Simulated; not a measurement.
# Au4I4, r2SCAN: a self-consistent calculation at fixed positions

Program: an electronic-structure code (development build), plane waves with its own PAW datasets. The cell is a slab in vacuum. It was generated, and needn't be a real material.

## Input

Lengths are in Å, energies in eV and positions fractional. Keys for the starting density, mixing and convergence are left out.

```yaml
crystal:
  lattice:
    - [4.418459, 0.0, 0.0]
    - [-0.071077, 4.370299, 0.0]
    - [0.0, 0.0, 28.73200051]
  atoms:
    - { symbol: Au, position: [0.029919, 0.978441, 0.29583739] }
    - { symbol: Au, position: [0.46331, 0.009432, 0.53375048] }
    - { symbol: Au, position: [0.454817, 0.518266, 0.30304002] }
    - { symbol: Au, position: [0.981816, 0.490954, 0.55292046] }
    - { symbol: I, position: [0.203398, 0.261598, 0.37960636] }
    - { symbol: I, position: [0.20843, 0.198973, 0.61646635] }
    - { symbol: I, position: [0.753086, 0.829209, 0.46379527] }
    - { symbol: I, position: [0.722742, 0.913849, 0.70416261] }
kpoints:
  mp_grid: { grid: [4, 4, 1], shift: [0.5, 0.0, 0.0] }
magnetization:
  spin_polarized: false
scf:
  occupations: { method: fermi_dirac, width: 0.0484 }
  lower_state_search: "off"
hamiltonian:
  pseudopotentials: { kind: paw }
  xc: r2scan
efield:
  axis: 3
  dipole_correction: true
  amplitude: 0.185
basis:
  ecutwfc: 500
```

## Result

- Free energy: -82762.3928 eV per cell, -10345.2991 eV per atom (its zero depends on the PAW datasets)
- Energy extrapolated to zero smearing: -82762.3465 eV per cell
- Valence electrons: 144
- k-points at the start of the run: 8
- Spin: not polarised

Electrons near each atom are the smooth valence density's integral over a sphere (radii in Å: Au 1.40, I 1.40). The spheres may overlap, only waves up to 11 Å⁻¹ are summed, and the values aren't ionic charges.

| Atom | Electrons |
|---|---|
| Au 1 | 17.64 |
| Au 2 | 17.81 |
| Au 3 | 17.66 |
| Au 4 | 17.79 |
| I 5 | 15.02 |
| I 6 | 15.10 |
| I 7 | 15.09 |
| I 8 | 14.92 |

Long-wave Fourier components of the smooth valence density, as its integral over the cell times exp(-iG·r), in electrons:

| h k l | d, Å | Re | Im |
|---|---|---|---|
| 0 0 1 | 28.732 | -93.9 | -13.8 |
| 0 0 2 | 14.366 | 5.04 | 0.86 |
| 0 0 3 | 9.577 | 24.0 | 27.5 |
| 0 0 4 | 7.183 | 12.2 | -37.9 |
| 0 0 5 | 5.746 | -35.5 | 20.5 |
| 0 0 6 | 4.789 | 5.39 | -0.18 |
| 1 0 0 | 4.418 | 5.74 | -7.86 |
| 0 1 0 | 4.370 | 20.4 | -5.04 |
| 1 0 1 | 4.367 | -20.1 | 4.66 |
| 1 0 -1 | 4.367 | 12.0 | 7.16 |
| 0 1 1 | 4.321 | -11.8 | 16.6 |
| 0 1 -1 | 4.321 | -10.8 | -4.65 |
| 1 0 2 | 4.223 | 4.95 | 0.44 |
| 1 0 -2 | 4.223 | -4.98 | 4.98 |

This state isn't known to be the ground state.
